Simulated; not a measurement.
# Ce2C4Ru4, r2SCAN: a self-consistent calculation at fixed positions

Program: an electronic-structure code (development build), plane waves with its own PAW datasets. The cell is a known structure type with other elements put in, at an estimated volume. It was generated, and needn't be a real material.

## Input

Lengths are in Å, energies in eV and positions fractional. Keys for the starting density, mixing and convergence are left out.

```yaml
crystal:
  lattice:
    - [-3.28675333, 4.58967724, 0.0]
    - [3.28675333, 0.0, 5.08070685]
    - [3.28675333, 4.58967724, 0.0]
  atoms:
    - { symbol: Ce, position: [0.25, 0.5, 0.25] }
    - { symbol: C, position: [0.5719, 0.5, 0.5719] }
    - { symbol: C, position: [0.9281, 0.5, 0.9281] }
    - { symbol: C, position: [0.3134, 0.0, 0.3134] }
    - { symbol: C, position: [0.6866, 0.0, 0.6866] }
    - { symbol: Ce, position: [0.0, 0.0, 0.0] }
    - { symbol: Ru, position: [0.8856, 0.7712, 0.6144] }
    - { symbol: Ru, position: [0.6144, 0.2288, 0.8856] }
    - { symbol: Ru, position: [0.3627, 0.7254, 0.6373] }
    - { symbol: Ru, position: [0.6373, 0.2746, 0.3627] }
kpoints:
  mp_grid: { grid: [4, 4, 4], shift: [0.5, 0.0, 0.5] }
magnetization:
  spin_polarized: true
scf:
  occupations: { method: fermi_dirac }
hamiltonian:
  pseudopotentials: { kind: paw }
  xc: r2scan
basis:
  ecutwfc: 500
```

## Result

- Free energy: -37749.8668 eV per cell, -3774.9867 eV per atom (its zero depends on the PAW datasets)
- Energy extrapolated to zero smearing: -37749.7408 eV per cell
- Valence electrons: 104
- k-points at the start of the run: 32 (the crystal's symmetry wasn't imposed)
- Spin: collinear
- Total spin moment of the cell: about 2.2 μB

Electrons near each atom are the smooth valence density's integral over a sphere (radii in Å: Ce 1.40, C 1.06, Ru 1.40). The spheres may overlap, only waves up to 11 Å⁻¹ are summed, and the values aren't ionic charges. The spin moments are the program's own, from other spheres that don't overlap.

| Atom | Electrons | Spin moment, μB |
|---|---|---|
| Ce 1 | 9.33 | 0.96 |
| C 2 | 3.75 | -0.01 |
| C 3 | 3.75 | 0.00 |
| C 4 | 3.71 | 0.00 |
| C 5 | 3.71 | 0.00 |
| Ce 6 | 9.33 | 0.96 |
| Ru 7 | 15.52 | 0.01 |
| Ru 8 | 15.52 | 0.01 |
| Ru 9 | 15.43 | 0.00 |
| Ru 10 | 15.43 | 0.00 |

Long-wave Fourier components of the smooth valence density, as its integral over the cell times exp(-iG·r), in electrons:

| h k l | d, Å | Re | Im |
|---|---|---|---|
| 0 1 0 | 5.081 | -0.57 | 0.00 |
| 0 0 1 | 4.730 | -11.4 | 11.9 |
| 0 1 1 | 4.730 | -11.4 | -11.9 |
| 1 0 0 | 4.730 | -11.4 | 11.9 |
| 1 -1 0 | 4.730 | -11.4 | -11.9 |
| 1 0 1 | 4.590 | -0.49 | 0.01 |
| 1 1 1 | 3.406 | -2.19 | 0.00 |
| 1 -1 1 | 3.406 | -2.19 | 0.00 |
| 1 -1 -1 | 3.287 | 0.03 | 0.00 |
| 0 1 -1 | 2.861 | 18.3 | -17.7 |
| 0 2 1 | 2.861 | 18.3 | -17.8 |
| 1 1 0 | 2.861 | 18.3 | 17.7 |
| 1 -2 0 | 2.861 | 18.3 | -17.8 |
| 1 0 -1 | 2.760 | 11.1 | 0.00 |

This state isn't known to be the ground state. An open f shell has many self-consistent states, and a run often ends in a higher one.
